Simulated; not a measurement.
# Sb4Hg8Pb, r2SCAN: a self-consistent calculation at fixed positions

Program: an electronic-structure code (development build), plane waves with its own PAW datasets. The cell is a crystal's, with a point defect. It was generated, and needn't be a real material.

## Input

Lengths are in Å, energies in eV and positions fractional. Keys for the starting density, mixing and convergence are left out.

```yaml
crystal:
  lattice:
    - [6.75474, -0.034598, 0.053436]
    - [-0.025219, 4.882756, 0.033919]
    - [0.074052, 0.064488, 9.572886]
  atoms:
    - { symbol: Sb, position: [0.288723, 0.257989, 0.110219] }
    - { symbol: Sb, position: [0.207999, 0.746448, 0.611196] }
    - { symbol: Sb, position: [0.784682, 0.268742, 0.387851] }
    - { symbol: Sb, position: [0.720422, 0.754838, 0.887703] }
    - { symbol: Hg, position: [0.962494, 0.250739, 0.702656] }
    - { symbol: Hg, position: [0.535362, 0.758796, 0.201498] }
    - { symbol: Hg, position: [0.461564, 0.256102, 0.796342] }
    - { symbol: Hg, position: [0.049504, 0.740605, 0.302088] }
    - { symbol: Hg, position: [0.84147, 0.245985, 0.071124] }
    - { symbol: Hg, position: [0.67131, 0.747456, 0.562412] }
    - { symbol: Hg, position: [0.338467, 0.243197, 0.430857] }
    - { symbol: Hg, position: [0.153675, 0.742368, 0.937525] }
    - { symbol: Pb, position: [0.056602, 0.055784, 0.480734] }
kpoints:
  mp_grid: { grid: [3, 4, 2], shift: [0.5, 0.0, 0.0] }
magnetization:
  spin_polarized: false
scf:
  occupations: { method: gaussian, width: 0.1719 }
  lower_state_search: "off"
hamiltonian:
  pseudopotentials: { kind: paw }
  xc: r2scan
basis:
  ecutwfc: 500
```

## Result

- Free energy: -148524.1548 eV per cell, -11424.9350 eV per atom (its zero depends on the PAW datasets)
- Energy extrapolated to zero smearing: -148524.1263 eV per cell
- Valence electrons: 234
- k-points at the start of the run: 14
- Spin: not polarised

Electrons near each atom are the smooth valence density's integral over a sphere (radii in Å: Sb 1.40, Hg 1.40, Pb 1.40). The spheres may overlap, only waves up to 11 Å⁻¹ are summed, and the values aren't ionic charges.

| Atom | Electrons |
|---|---|
| Sb 1 | 12.99 |
| Sb 2 | 13.54 |
| Sb 3 | 13.42 |
| Sb 4 | 12.96 |
| Hg 5 | 18.78 |
| Hg 6 | 18.55 |
| Hg 7 | 18.54 |
| Hg 8 | 18.87 |
| Hg 9 | 18.55 |
| Hg 10 | 18.61 |
| Hg 11 | 19.08 |
| Hg 12 | 18.55 |
| Pb 13 | 13.73 |

Long-wave Fourier components of the smooth valence density, as its integral over the cell times exp(-iG·r), in electrons:

| h k l | d, Å | Re | Im |
|---|---|---|---|
| 0 0 1 | 9.571 | -13.4 | -2.89 |
| 1 0 0 | 6.754 | 13.5 | -4.65 |
| 1 0 1 | 5.560 | -7.95 | 3.89 |
| 1 0 -1 | 5.478 | -3.84 | 3.12 |
| 0 1 0 | 4.882 | 7.42 | -3.57 |
| 0 0 2 | 4.786 | 8.58 | 2.71 |
| 0 1 1 | 4.374 | -3.60 | 1.69 |
| 0 1 -1 | 4.325 | -13.6 | 4.25 |
| 1 -1 0 | 3.976 | 7.50 | -1.32 |
| 1 1 0 | 3.937 | 5.36 | -3.71 |
| 1 0 2 | 3.934 | 16.3 | -0.40 |
| 1 0 -2 | 3.876 | 4.53 | -3.97 |
| 1 -1 -1 | 3.675 | -19.1 | 0.59 |
| 1 -1 1 | 3.670 | -17.4 | 6.05 |

This state isn't known to be the ground state.
